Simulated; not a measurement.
# Fe2Se8Au6, PBE: a self-consistent calculation at fixed positions

Program: an electronic-structure code (development build), plane waves with its own PAW datasets. The cell is a known structure type with other elements put in, then strained and with its atoms displaced. It was generated, and needn't be a real material.

## Input

Lengths are in Å, energies in eV and positions fractional. Keys for the starting density, mixing and convergence are left out.

```yaml
crystal:
  lattice:
    - [7.118825, -0.110702, -0.071019]
    - [-0.274377, 6.978934, -0.060651]
    - [-0.968276, -0.792281, 6.943953]
  atoms:
    - { symbol: Fe, position: [0.085597, 4.0e-05, 0.849524] }
    - { symbol: Fe, position: [0.903846, 0.991908, 0.15739] }
    - { symbol: Se, position: [0.122973, 0.732351, 0.363832] }
    - { symbol: Se, position: [0.869977, 0.265257, 0.637795] }
    - { symbol: Se, position: [0.221683, 0.210247, 0.182745] }
    - { symbol: Se, position: [0.77066, 0.791957, 0.800574] }
    - { symbol: Se, position: [0.386798, 0.143704, 0.717299] }
    - { symbol: Se, position: [0.603921, 0.861628, 0.281544] }
    - { symbol: Se, position: [0.727931, 0.352609, 0.137775] }
    - { symbol: Se, position: [0.274453, 0.65017, 0.851267] }
    - { symbol: Au, position: [0.218537, 0.40607, 0.52972] }
    - { symbol: Au, position: [0.784329, 0.586059, 0.461962] }
    - { symbol: Au, position: [0.401485, 0.544232, 0.216892] }
    - { symbol: Au, position: [0.593225, 0.457086, 0.779004] }
    - { symbol: Au, position: [0.544415, 0.224517, 0.4063] }
    - { symbol: Au, position: [0.447505, 0.76453, 0.586501] }
kpoints:
  mp_grid: { grid: [3, 3, 3], shift: [0.0, 0.5, 0.0] }
magnetization:
  spin_polarized: false
scf:
  occupations: { method: fermi_dirac }
  lower_state_search: "off"
hamiltonian:
  pseudopotentials: { kind: paw }
  xc: pbe
basis:
  ecutwfc: 420
```

## Result

- Free energy: -131602.7498 eV per cell, -8225.1719 eV per atom (its zero depends on the PAW datasets)
- Energy extrapolated to zero smearing: -131602.4450 eV per cell
- Valence electrons: 274
- k-points at the start of the run: 14
- Spin: not polarised

Electrons near each atom are the smooth valence density's integral over a sphere (radii in Å: Fe 1.40, Se 1.40, Au 1.40). The spheres may overlap, only waves up to 11 Å⁻¹ are summed, and the values aren't ionic charges.

| Atom | Electrons |
|---|---|
| Fe 1 | 15.18 |
| Fe 2 | 15.16 |
| Se 3 | 14.93 |
| Se 4 | 14.91 |
| Se 5 | 15.03 |
| Se 6 | 15.04 |
| Se 7 | 15.02 |
| Se 8 | 15.04 |
| Se 9 | 14.90 |
| Se 10 | 14.94 |
| Au 11 | 17.89 |
| Au 12 | 17.87 |
| Au 13 | 17.92 |
| Au 14 | 17.95 |
| Au 15 | 17.97 |
| Au 16 | 18.00 |

Long-wave Fourier components of the smooth valence density, as its integral over the cell times exp(-iG·r), in electrons:

| h k l | d, Å | Re | Im |
|---|---|---|---|
| 1 0 0 | 7.026 | -31.0 | -0.60 |
| 0 0 1 | 6.926 | -35.1 | -0.55 |
| 0 1 0 | 6.920 | -22.5 | 0.08 |
| 1 0 -1 | 5.359 | 13.9 | 0.59 |
| 0 1 -1 | 5.233 | 28.4 | -0.58 |
| 1 -1 0 | 5.120 | 28.3 | 0.85 |
| 1 1 0 | 4.760 | 25.7 | 1.06 |
| 0 1 1 | 4.616 | 18.2 | -1.39 |
| 1 0 1 | 4.594 | 22.1 | 0.02 |
| 1 1 -1 | 4.324 | 10.0 | -3.04 |
| 1 -1 -1 | 4.155 | 18.0 | -1.52 |
| 1 -1 1 | 4.080 | 36.8 | 1.49 |
| 1 1 1 | 3.616 | 52.3 | 1.61 |
| 2 0 0 | 3.513 | -23.7 | 2.04 |

This state isn't known to be the ground state.
